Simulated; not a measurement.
# Cr4Si2O8, PBE: a self-consistent calculation at fixed positions

Program: an electronic-structure code (development build), plane waves with its own PAW datasets. The cell matches entry 9006641 of the Crystallography Open Database, at 1.039 times its volume per atom.

## Input

Lengths are in Å, energies in eV and positions fractional. Keys for the starting density, mixing and convergence are left out.

```yaml
crystal:
  lattice:
    - [0.0, 5.65417463, 4.85390127]
    - [2.88686854, 0.0, 4.85390127]
    - [2.88686854, 5.65417463, 0.0]
  symmetry: { detect: false, time_reversal: true }
  atoms:
    - { symbol: Cr, position: [0.48148, 0.48148, 0.76852], spin: 3.0 }
    - { symbol: Cr, position: [0.76852, 0.76852, 0.48148], spin: 3.0 }
    - { symbol: Cr, position: [0.51852, 0.51852, 0.23148], spin: 3.0 }
    - { symbol: Cr, position: [0.23148, 0.23148, 0.51852], spin: 3.0 }
    - { symbol: Si, position: [0.125, 0.125, 0.125] }
    - { symbol: Si, position: [0.875, 0.875, 0.875] }
    - { symbol: O, position: [0.3222, 0.1386, 0.7746] }
    - { symbol: O, position: [0.1386, 0.3222, 0.2646] }
    - { symbol: O, position: [0.2646, 0.7746, 0.1386] }
    - { symbol: O, position: [0.7746, 0.2646, 0.3222] }
    - { symbol: O, position: [0.6778, 0.8614, 0.2254] }
    - { symbol: O, position: [0.8614, 0.6778, 0.7354] }
    - { symbol: O, position: [0.7354, 0.2254, 0.8614] }
    - { symbol: O, position: [0.2254, 0.7354, 0.6778] }
kpoints:
  mp_grid: { grid: [4, 4, 4], shift: [0.5, 0.0, 0.5] }
magnetization:
  spin_polarized: true
scf:
  occupations: { method: fermi_dirac }
  lower_state_search: standard
hamiltonian:
  pseudopotentials: { kind: paw }
  xc: pbe
basis:
  ecutwfc: 420
```

## Result

- Free energy: -19329.2635 eV per cell, -1380.6617 eV per atom (its zero depends on the PAW datasets)
- Energy extrapolated to zero smearing: -19329.2627 eV per cell
- Valence electrons: 112
- k-points at the start of the run: 32
- Spin: collinear
- Total spin moment of the cell: about 0.0 μB

Electrons near each atom are the smooth valence density's integral over a sphere (radii in Å: Cr 1.40, Si 1.40, O 0.95). The spheres may overlap, only waves up to 11 Å⁻¹ are summed, and the values aren't ionic charges. The spin moments are the program's own, from other spheres that don't overlap.

| Atom | Electrons | Spin moment, μB |
|---|---|---|
| Cr 1 | 13.31 | -2.87 |
| Cr 2 | 13.31 | 2.87 |
| Cr 3 | 13.31 | 2.87 |
| Cr 4 | 13.31 | -2.87 |
| Si 5 | 6.80 | 0.00 |
| Si 6 | 6.80 | 0.00 |
| O 7 | 5.82 | -0.01 |
| O 8 | 5.82 | -0.01 |
| O 9 | 5.82 | 0.01 |
| O 10 | 5.82 | 0.01 |
| O 11 | 5.82 | 0.01 |
| O 12 | 5.82 | 0.01 |
| O 13 | 5.82 | -0.01 |
| O 14 | 5.82 | -0.01 |

Long-wave Fourier components of the smooth valence density, as its integral over the cell times exp(-iG·r), in electrons:

| h k l | d, Å | Re | Im |
|---|---|---|---|
| 0 0 1 | 4.544 | -14.3 | 0.00 |
| 0 1 0 | 4.544 | -14.3 | 0.00 |
| 1 0 0 | 4.544 | -14.3 | 0.00 |
| 1 1 1 | 4.544 | 14.3 | 0.00 |
| 0 1 -1 | 3.683 | -0.87 | 0.00 |
| 2 1 1 | 3.683 | 0.87 | 0.00 |
| 1 0 2 | 3.002 | 0.35 | 0.00 |
| 1 -1 1 | 3.002 | -0.35 | 0.00 |
| 2 0 1 | 3.002 | 0.35 | 0.00 |
| 2 1 2 | 3.002 | 0.35 | 0.00 |
| 2 0 2 | 2.827 | -25.7 | 0.00 |
| 1 1 -1 | 2.739 | 28.0 | 0.00 |
| 1 2 0 | 2.739 | -28.0 | 0.00 |
| 2 1 0 | 2.739 | -28.0 | 0.00 |

This state isn't known to be the ground state.
